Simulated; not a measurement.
# CrO2Fe, r2SCAN +U: a self-consistent calculation at fixed positions

Program: an electronic-structure code (development build), plane waves with its own PAW datasets. The cell is a known structure type with other elements put in, then strained and with its atoms displaced. It was generated, and needn't be a real material.

## Input

Lengths are in Å, energies in eV and positions fractional. Keys for the starting density, mixing and convergence are left out.

```yaml
crystal:
  lattice:
    - [2.789442, 0.012726, -0.000814]
    - [-1.3837, 2.389577, 0.004421]
    - [-0.00903, -1.58771, 5.706608]
  atoms:
    - { symbol: Cr, position: [0.52931, 0.978893, 0.498266], spin: 3.0 }
    - { symbol: O, position: [0.116145, 0.230762, 0.334052] }
    - { symbol: O, position: [0.868466, 0.758653, 0.647736] }
    - { symbol: Fe, position: [0.012853, 0.008251, 0.006614], spin: -4.0 }
kpoints:
  mp_grid: { grid: [7, 8, 3], shift: [0.0, 0.0, 0.5] }
magnetization:
  spin_polarized: true
scf:
  occupations: { method: gaussian, width: 0.1342 }
hamiltonian:
  pseudopotentials: { kind: paw }
  xc: r2scan
  hubbard:
    projectors: all-electron-ortho-atomic
    sites:
      - { species: Cr, l: d, u_eff: 4.2 }
      - { species: Fe, l: d, u_eff: 4.66 }
      - { species: O, l: p, u_eff: 0.0 }
    v: [{ species: [Cr, O], l: [d, p], v: 1.32, r_cut: 2.03 }]
basis:
  ecutwfc: 500
```

## Result

- Free energy: -9002.7409 eV per cell, -2250.6852 eV per atom (its zero depends on the PAW datasets)
- Energy extrapolated to zero smearing: -9002.7372 eV per cell
- Valence electrons: 42
- k-points at the start of the run: 85
- Spin: collinear
- Total spin moment of the cell: about -0.2 μB

Electrons near each atom are the smooth valence density's integral over a sphere (radii in Å: Cr 1.40, O 0.95, Fe 1.40). The spheres may overlap, only waves up to 11 Å⁻¹ are summed, and the values aren't ionic charges. The spin moments are the program's own, from other spheres that don't overlap.

| Atom | Electrons | Spin moment, μB |
|---|---|---|
| Cr 1 | 15.96 | 2.09 |
| O 2 | 6.02 | 0.03 |
| O 3 | 6.04 | 0.04 |
| Fe 4 | 15.67 | -2.97 |

Long-wave Fourier components of the smooth valence density, as its integral over the cell times exp(-iG·r), in electrons:

| h k l | d, Å | Re | Im |
|---|---|---|---|
| 0 0 1 | 5.709 | -4.05 | -1.08 |
| 0 0 2 | 2.855 | 16.8 | -1.12 |
| 1 0 0 | 2.397 | 7.30 | 0.94 |
| 1 -1 0 | 2.379 | 7.93 | 2.27 |
| 0 1 -1 | 2.372 | 7.79 | -1.20 |
| 1 0 -1 | 2.328 | 18.5 | -1.88 |
| 1 -1 1 | 2.311 | 17.6 | -2.90 |
| 0 1 0 | 2.309 | 17.8 | 0.54 |
| 1 0 1 | 2.108 | 9.22 | -2.99 |
| 1 -1 -1 | 2.096 | 9.07 | -1.89 |
| 0 1 -2 | 2.088 | 9.51 | 1.57 |
| 1 0 -2 | 1.976 | -3.77 | 1.75 |
| 0 1 1 | 1.966 | -3.51 | -2.20 |
| 1 -1 2 | 1.964 | -3.40 | 0.25 |

This state isn't known to be the ground state.
